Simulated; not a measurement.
# Sr6Pt4, r2SCAN: a self-consistent calculation at fixed positions

Program: an electronic-structure code (development build), plane waves with its own PAW datasets. The cell is a known structure type with other elements put in, at an estimated volume, with no exact symmetry. It was generated, and needn't be a real material.

## Input

Lengths are in Å, energies in eV and positions fractional. Keys for the starting density, mixing and convergence are left out.

```yaml
crystal:
  lattice:
    - [2.38665255, 4.10372832, 0.02319924]
    - [-2.28587647, 4.04554442, 0.12011115]
    - [-0.28979861, 0.24741964, 13.56639786]
  atoms:
    - { symbol: Sr, position: [0.007387, 0.015048, 0.248368] }
    - { symbol: Sr, position: [0.011058, 0.002204, 0.744956] }
    - { symbol: Pt, position: [0.350342, 0.317546, 0.139866] }
    - { symbol: Pt, position: [0.668804, 0.665192, 0.644868] }
    - { symbol: Pt, position: [0.33787, 0.316182, 0.356714] }
    - { symbol: Pt, position: [0.671535, 0.673329, 0.860403] }
    - { symbol: Sr, position: [0.349406, 0.346154, 0.931487] }
    - { symbol: Sr, position: [0.675249, 0.659226, 0.431392] }
    - { symbol: Sr, position: [0.32984, 0.34051, 0.567098] }
    - { symbol: Sr, position: [0.676728, 0.652995, 0.066985] }
kpoints:
  mp_grid: { grid: [5, 5, 2], shift: [0.5, 0.0, 0.5] }
magnetization:
  spin_polarized: false
scf:
  occupations: { method: fermi_dirac }
  lower_state_search: "off"
hamiltonian:
  pseudopotentials: { kind: paw }
  xc: r2scan
basis:
  ecutwfc: 500
```

## Result

- Free energy: -71483.3518 eV per cell, -7148.3352 eV per atom (its zero depends on the PAW datasets)
- Energy extrapolated to zero smearing: -71483.2977 eV per cell
- Valence electrons: 132
- k-points at the start of the run: 25
- Spin: not polarised

Electrons near each atom are the smooth valence density's integral over a sphere (radii in Å: Sr 1.40, Pt 1.40). The spheres may overlap, only waves up to 11 Å⁻¹ are summed, and the values aren't ionic charges.

| Atom | Electrons |
|---|---|
| Sr 1 | 8.15 |
| Sr 2 | 8.15 |
| Pt 3 | 17.17 |
| Pt 4 | 17.16 |
| Pt 5 | 17.16 |
| Pt 6 | 17.17 |
| Sr 7 | 8.29 |
| Sr 8 | 8.27 |
| Sr 9 | 8.27 |
| Sr 10 | 8.29 |

Long-wave Fourier components of the smooth valence density, as its integral over the cell times exp(-iG·r), in electrons:

| h k l | d, Å | Re | Im |
|---|---|---|---|
| 0 0 1 | 13.551 | 0.55 | 0.09 |
| 0 0 2 | 6.775 | -8.35 | -0.40 |
| 0 0 3 | 4.517 | 1.53 | -0.30 |
| 1 0 0 | 4.096 | -28.4 | 1.20 |
| 1 1 0 | 4.072 | -28.0 | -0.88 |
| 0 1 0 | 4.005 | -25.6 | -1.77 |
| 1 0 -1 | 3.942 | 25.5 | -0.12 |
| 1 1 1 | 3.939 | 26.8 | 1.25 |
| 1 0 1 | 3.900 | -28.1 | 2.09 |
| 0 1 1 | 3.900 | -29.8 | -1.26 |
| 1 1 -1 | 3.861 | -25.3 | 0.42 |
| 0 1 -1 | 3.785 | 28.4 | 1.96 |
| 1 1 2 | 3.548 | -12.0 | 0.00 |
| 1 0 -2 | 3.535 | -12.6 | 0.62 |

This state isn't known to be the ground state.
